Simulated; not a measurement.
# Li2GeCu, PBE: a self-consistent calculation at fixed positions

Program: an electronic-structure code (development build), plane waves with its own PAW datasets. The cell is a crystal's, with a point defect. It was generated, and needn't be a real material.

## Input

Lengths are in Å, energies in eV and positions fractional. Keys for the starting density, mixing and convergence are left out.

```yaml
crystal:
  lattice:
    - [-0.05418, 2.91964, 2.83785]
    - [2.898774, -0.054688, 2.838358]
    - [2.850407, 2.871781, -0.006321]
  atoms:
    - { symbol: Li, position: [0.251902, 0.249514, 0.25666] }
    - { symbol: Li, position: [0.493323, 0.488453, 0.506624] }
    - { symbol: Ge, position: [0.012158, 0.994788, 0.998096] }
    - { symbol: Cu, position: [0.741189, 0.762674, 0.734989] }
kpoints:
  mp_grid: { grid: [5, 5, 5], shift: [0.5, 0.0, 0.0] }
magnetization:
  spin_polarized: false
scf:
  occupations: { method: fermi_dirac }
  lower_state_search: "off"
hamiltonian:
  pseudopotentials: { kind: paw }
  xc: pbe
basis:
  ecutwfc: 420
```

## Result

- Free energy: -11330.6981 eV per cell, -2832.6745 eV per atom (its zero depends on the PAW datasets)
- Energy extrapolated to zero smearing: -11330.6836 eV per cell
- Valence electrons: 39
- k-points at the start of the run: 63
- Spin: not polarised

Electrons near each atom are the smooth valence density's integral over a sphere (radii in Å: Li 1.40, Ge 1.40, Cu 1.40). The spheres may overlap, only waves up to 11 Å⁻¹ are summed, and the values aren't ionic charges.

| Atom | Electrons |
|---|---|
| Li 1 | 3.16 |
| Li 2 | 3.06 |
| Ge 3 | 13.14 |
| Cu 4 | 18.74 |

Long-wave Fourier components of the smooth valence density, as the integral over the cell of the density times exp(-iG·r), in electrons:

| h k l | d, Å | Re | Im |
|---|---|---|---|
| 0 1 0 | 3.373 | 9.55 | 13.4 |
| 1 0 0 | 3.373 | 7.42 | 12.4 |
| 0 0 1 | 3.301 | 6.70 | 13.3 |
| 1 1 1 | 3.291 | 9.37 | -13.6 |
| 1 0 1 | 2.922 | -4.69 | -2.66 |
| 0 1 1 | 2.900 | -4.84 | 0.34 |
| 1 1 0 | 2.841 | -4.83 | 0.16 |
| 1 -1 0 | 2.096 | 22.1 | 0.69 |
| 0 1 -1 | 2.039 | 21.7 | -1.60 |
| 2 1 1 | 2.034 | 21.7 | 0.72 |
| 1 0 -1 | 2.032 | 21.7 | -0.93 |
| 1 2 1 | 2.027 | 21.7 | 0.04 |
| 1 1 2 | 2.023 | 21.5 | 1.64 |
| 1 -1 1 | 1.774 | 2.73 | 8.01 |

This state isn't known to be the ground state.
